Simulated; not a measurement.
# Ba2WRuO5, PBE: a self-consistent calculation at fixed positions

Program: an electronic-structure code (development build), plane waves with its own PAW datasets. The cell is a crystal's, with a point defect. It was generated, and needn't be a real material.

## Input

Lengths are in Å, energies in eV and positions fractional. Keys for the starting density, mixing and convergence are left out.

```yaml
crystal:
  lattice:
    - [0.112942, 4.2168, 4.119964]
    - [3.969998, 0.081198, 4.151708]
    - [4.003322, 4.281868, 0.047874]
  atoms:
    - { symbol: Ba, position: [0.249489, 0.220101, 0.277159] }
    - { symbol: Ba, position: [0.823827, 0.665933, 0.7109] }
    - { symbol: W, position: [0.943205, 0.044267, 0.998634] }
    - { symbol: Ru, position: [0.485823, 0.428418, 0.539467] }
    - { symbol: O, position: [0.782657, 0.225531, 0.241018] }
    - { symbol: O, position: [0.241174, 0.741934, 0.259466] }
    - { symbol: O, position: [0.257742, 0.821742, 0.778204] }
    - { symbol: O, position: [0.724032, 0.294331, 0.734351] }
    - { symbol: O, position: [0.287862, 0.208907, 0.756541] }
kpoints:
  mp_grid: { grid: [4, 4, 4], shift: [0.0, 0.5, 0.5] }
magnetization:
  spin_polarized: false
scf:
  occupations: { method: fermi_dirac }
  lower_state_search: "off"
hamiltonian:
  pseudopotentials: { kind: paw }
  xc: pbe
basis:
  ecutwfc: 420
```

## Result

- Free energy: -30998.8052 eV per cell, -3444.3117 eV per atom (its zero depends on the PAW datasets)
- Energy extrapolated to zero smearing: -30998.7302 eV per cell
- Valence electrons: 80
- k-points at the start of the run: 32
- Spin: not polarised

Electrons near each atom are the smooth valence density's integral over a sphere (radii in Å: Ba 1.40, W 1.40, Ru 1.40, O 0.95). The spheres may overlap, only waves up to 11 Å⁻¹ are summed, and the values aren't ionic charges.

| Atom | Electrons |
|---|---|
| Ba 1 | 7.43 |
| Ba 2 | 7.56 |
| W 3 | 13.56 |
| Ru 4 | 15.95 |
| O 5 | 5.92 |
| O 6 | 5.60 |
| O 7 | 5.75 |
| O 8 | 5.78 |
| O 9 | 5.85 |

Long-wave Fourier components of the smooth valence density, as its integral over the cell times exp(-iG·r), in electrons:

| h k l | d, Å | Re | Im |
|---|---|---|---|
| 1 1 1 | 4.804 | 3.66 | -9.05 |
| 0 0 1 | 4.728 | -3.90 | 8.33 |
| 0 1 0 | 4.678 | -0.65 | -14.2 |
| 1 0 0 | 4.626 | -1.22 | -3.58 |
| 1 0 1 | 4.207 | 15.0 | -0.95 |
| 1 1 0 | 4.111 | 23.8 | 2.59 |
| 0 1 1 | 3.928 | 17.6 | -1.80 |
| 2 1 1 | 2.945 | 16.3 | 2.37 |
| 0 1 -1 | 2.935 | 16.0 | 5.23 |
| 1 1 2 | 2.924 | 10.9 | 4.86 |
| 1 2 1 | 2.868 | 16.8 | 9.34 |
| 1 -1 0 | 2.821 | 6.13 | -6.26 |
| 1 0 -1 | 2.812 | 16.0 | 6.06 |
| 2 1 2 | 2.548 | -1.11 | -3.45 |

This state isn't known to be the ground state.
